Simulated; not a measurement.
# Mn2Hg2, r2SCAN: a self-consistent calculation at fixed positions

Program: an electronic-structure code (development build), plane waves with its own PAW datasets. The cell is strained, with displaced atoms. It was generated, and needn't be a real material.

## Input

Lengths are in Å, energies in eV and positions fractional. Keys for the starting density, mixing and convergence are left out.

```yaml
crystal:
  lattice:
    - [3.269425, -0.004677, -3.267859]
    - [-0.003554, 3.275434, 0.001124]
    - [3.259421, -0.00243, 3.257855]
  atoms:
    - { symbol: Mn, position: [0.004858, 0.500557, 0.493197] }
    - { symbol: Mn, position: [0.498845, 0.500155, 0.996353] }
    - { symbol: Hg, position: [0.987068, 0.009854, 0.009101] }
    - { symbol: Hg, position: [0.49849, 0.007295, 0.501439] }
kpoints:
  mp_grid: { grid: [4, 6, 4], shift: [0.5, 0.5, 0.5] }
magnetization:
  spin_polarized: false
scf:
  occupations: { method: fermi_dirac }
  lower_state_search: "off"
hamiltonian:
  pseudopotentials: { kind: paw }
  xc: r2scan
basis:
  ecutwfc: 500
```

## Result

- Free energy: -35458.3856 eV per cell, -8864.5964 eV per atom (its zero depends on the PAW datasets)
- Energy extrapolated to zero smearing: -35458.2281 eV per cell
- Valence electrons: 70
- k-points at the start of the run: 48
- Spin: not polarised

Electrons near each atom are the smooth valence density's integral over a sphere (radii in Å: Mn 1.40, Hg 1.40). The spheres may overlap, only waves up to 11 Å⁻¹ are summed, and the values aren't ionic charges.

| Atom | Electrons |
|---|---|
| Mn 1 | 14.17 |
| Mn 2 | 14.16 |
| Hg 3 | 18.72 |
| Hg 4 | 18.72 |

Long-wave Fourier components of the smooth valence density, as its integral over the cell times exp(-iG·r), in electrons:

| h k l | d, Å | Re | Im |
|---|---|---|---|
| 1 0 0 | 4.623 | -0.06 | 0.68 |
| 0 0 1 | 4.608 | -0.02 | -1.03 |
| 0 1 0 | 3.275 | 4.87 | -1.40 |
| 1 0 1 | 3.264 | 4.89 | -0.14 |
| 1 0 -1 | 3.263 | 4.78 | 3.08 |
| 1 -1 0 | 2.675 | -0.10 | 1.32 |
| 0 1 -1 | 2.671 | 0.00 | 0.14 |
| 1 1 0 | 2.670 | 0.01 | 1.01 |
| 0 1 1 | 2.668 | -0.07 | -0.55 |
| 1 -1 1 | 2.315 | 36.1 | 1.66 |
| 1 -1 -1 | 2.312 | 35.9 | 1.78 |
| 2 0 0 | 2.311 | 36.0 | 1.32 |
| 1 1 -1 | 2.311 | 36.1 | -0.33 |
| 1 1 1 | 2.310 | 36.1 | -0.47 |

This state isn't known to be the ground state.
